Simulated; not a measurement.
# InHoAg2, r2SCAN +U: a self-consistent calculation at fixed positions

Program: an electronic-structure code (development build), plane waves with its own PAW datasets. The cell is a known structure type with other elements put in, at an estimated volume. It was generated, and needn't be a real material.

## Input

Lengths are in Å, energies in eV and positions fractional. Keys for the starting density, mixing and convergence are left out.

```yaml
crystal:
  lattice:
    - [0.0, 3.41523006, 3.41523006]
    - [3.41523006, 0.0, 3.41523006]
    - [3.41523006, 3.41523006, 0.0]
  atoms:
    - { symbol: In, position: [0.0, 0.0, 0.0] }
    - { symbol: Ho, position: [0.5, 0.5, 0.5] }
    - { symbol: Ag, position: [0.25, 0.25, 0.25] }
    - { symbol: Ag, position: [0.75, 0.75, 0.75] }
kpoints:
  mp_grid: { grid: [5, 5, 5], shift: [0.0, 0.0, 0.0] }
magnetization:
  spin_polarized: false
scf:
  occupations: { method: gaussian, width: 0.1776 }
hamiltonian:
  pseudopotentials: { kind: paw }
  xc: r2scan
  hubbard:
    projectors: all-electron-ortho-atomic
    sites: [{ species: Ho, l: f, u: 5.05, j: 0.65 }]
basis:
  ecutwfc: 500
```

## Result

- Free energy: -32147.4980 eV per cell, -8036.8745 eV per atom (its zero depends on the PAW datasets)
- Energy extrapolated to zero smearing: -32147.4565 eV per cell
- Valence electrons: 72
- k-points at the start of the run: 63 (the crystal's symmetry wasn't imposed)
- Spin: not polarised

Electrons near each atom are the smooth valence density's integral over a sphere (radii in Å: In 1.40, Ho 1.40, Ag 1.40). The spheres may overlap, only waves up to 11 Å⁻¹ are summed, and the values aren't ionic charges.

| Atom | Electrons |
|---|---|
| In 1 | 11.55 |
| Ho 2 | 18.93 |
| Ag 3 | 18.19 |
| Ag 4 | 18.19 |

Eigenvalues of the Hubbard occupation matrices (for one spin):

- Ho 2 4f: 0.01 0.19 1.00 1.00 1.00 1.00 1.00

Long-wave Fourier components of the smooth valence density, as its integral over the cell times exp(-iG·r), in electrons:

| h k l | d, Å | Re | Im |
|---|---|---|---|
| 0 1 0 | 3.944 | -6.50 | 0.00 |
| 1 0 0 | 3.944 | -6.50 | 0.00 |
| 0 0 1 | 3.944 | -6.50 | 0.00 |
| 1 1 1 | 3.944 | -6.50 | 0.00 |
| 0 1 1 | 3.415 | -4.51 | 0.00 |
| 1 0 1 | 3.415 | -4.50 | 0.00 |
| 1 1 0 | 3.415 | -4.50 | 0.00 |
| 1 -1 0 | 2.415 | 38.3 | 0.00 |
| 0 1 -1 | 2.415 | 38.2 | 0.00 |
| 1 0 -1 | 2.415 | 38.3 | 0.00 |
| 1 2 1 | 2.415 | 38.3 | 0.00 |
| 2 1 1 | 2.415 | 38.3 | 0.00 |
| 1 1 2 | 2.415 | 38.3 | 0.00 |
| 1 -1 1 | 2.059 | -4.77 | 0.00 |

This state isn't known to be the ground state.
